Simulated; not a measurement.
# Si2Ta2O6, PBE: a self-consistent calculation at fixed positions

Program: an electronic-structure code (development build), plane waves with its own PAW datasets. The cell is a known structure type with other elements put in, at an estimated volume. It was generated, and needn't be a real material.

## Input

Lengths are in Å, energies in eV and positions fractional. Keys for the starting density, mixing and convergence are left out.

```yaml
crystal:
  lattice:
    - [2.349882, 4.07011, 0.0]
    - [-2.349882, 4.07011, 0.0]
    - [0.0, -2.713407, 4.492327]
  atoms:
    - { symbol: Si, position: [0.15768, 0.15768, 0.47304] }
    - { symbol: Si, position: [0.84232, 0.84232, 0.52696] }
    - { symbol: Ta, position: [0.3597, 0.3597, 0.0791] }
    - { symbol: Ta, position: [0.6403, 0.6403, 0.9209] }
    - { symbol: O, position: [0.56217, 0.95547, 0.72231] }
    - { symbol: O, position: [0.20467, 0.56217, 0.72231] }
    - { symbol: O, position: [0.95547, 0.20467, 0.72231] }
    - { symbol: O, position: [0.43783, 0.04453, 0.27769] }
    - { symbol: O, position: [0.79533, 0.43783, 0.27769] }
    - { symbol: O, position: [0.04453, 0.79533, 0.27769] }
kpoints:
  mp_grid: { grid: [5, 5, 4], shift: [0.5, 0.5, 0.0] }
magnetization:
  spin_polarized: false
scf:
  occupations: { method: fermi_dirac, width: 0.0771 }
  lower_state_search: "off"
hamiltonian:
  pseudopotentials: { kind: paw }
  xc: pbe
basis:
  ecutwfc: 420
```

## Result

- Free energy: -24540.4852 eV per cell, -2454.0485 eV per atom (its zero depends on the PAW datasets)
- Energy extrapolated to zero smearing: -24540.4818 eV per cell
- Valence electrons: 70
- k-points at the start of the run: 51
- Spin: not polarised

Electrons near each atom are the smooth valence density's integral over a sphere (radii in Å: Si 1.40, Ta 1.40, O 0.95). The spheres may overlap, only waves up to 11 Å⁻¹ are summed, and the values aren't ionic charges.

| Atom | Electrons |
|---|---|
| Si 1 | 6.52 |
| Si 2 | 6.52 |
| Ta 3 | 12.34 |
| Ta 4 | 12.34 |
| O 5 | 6.01 |
| O 6 | 6.01 |
| O 7 | 6.01 |
| O 8 | 6.01 |
| O 9 | 6.01 |
| O 10 | 6.01 |

Long-wave Fourier components of the smooth valence density, as its integral over the cell times exp(-iG·r), in electrons:

| h k l | d, Å | Re | Im |
|---|---|---|---|
| 0 0 1 | 4.492 | 7.02 | 0.00 |
| 0 1 0 | 3.896 | -5.90 | 0.00 |
| 1 0 0 | 3.896 | -5.90 | 0.00 |
| 1 1 -1 | 3.896 | -5.90 | 0.00 |
| 1 0 -1 | 3.484 | -7.55 | 0.00 |
| 1 1 0 | 3.484 | -7.55 | 0.00 |
| 0 1 -1 | 3.484 | -7.55 | 0.00 |
| 0 1 1 | 2.595 | -9.24 | 0.00 |
| 1 0 1 | 2.595 | -9.23 | 0.00 |
| 1 1 -2 | 2.595 | -9.23 | 0.00 |
| 1 -1 0 | 2.350 | -0.07 | 0.00 |
| 2 1 -1 | 2.350 | -0.07 | 0.00 |
| 1 2 -1 | 2.350 | -0.07 | 0.00 |
| 1 1 1 | 2.247 | 1.30 | 0.00 |

This state isn't known to be the ground state.
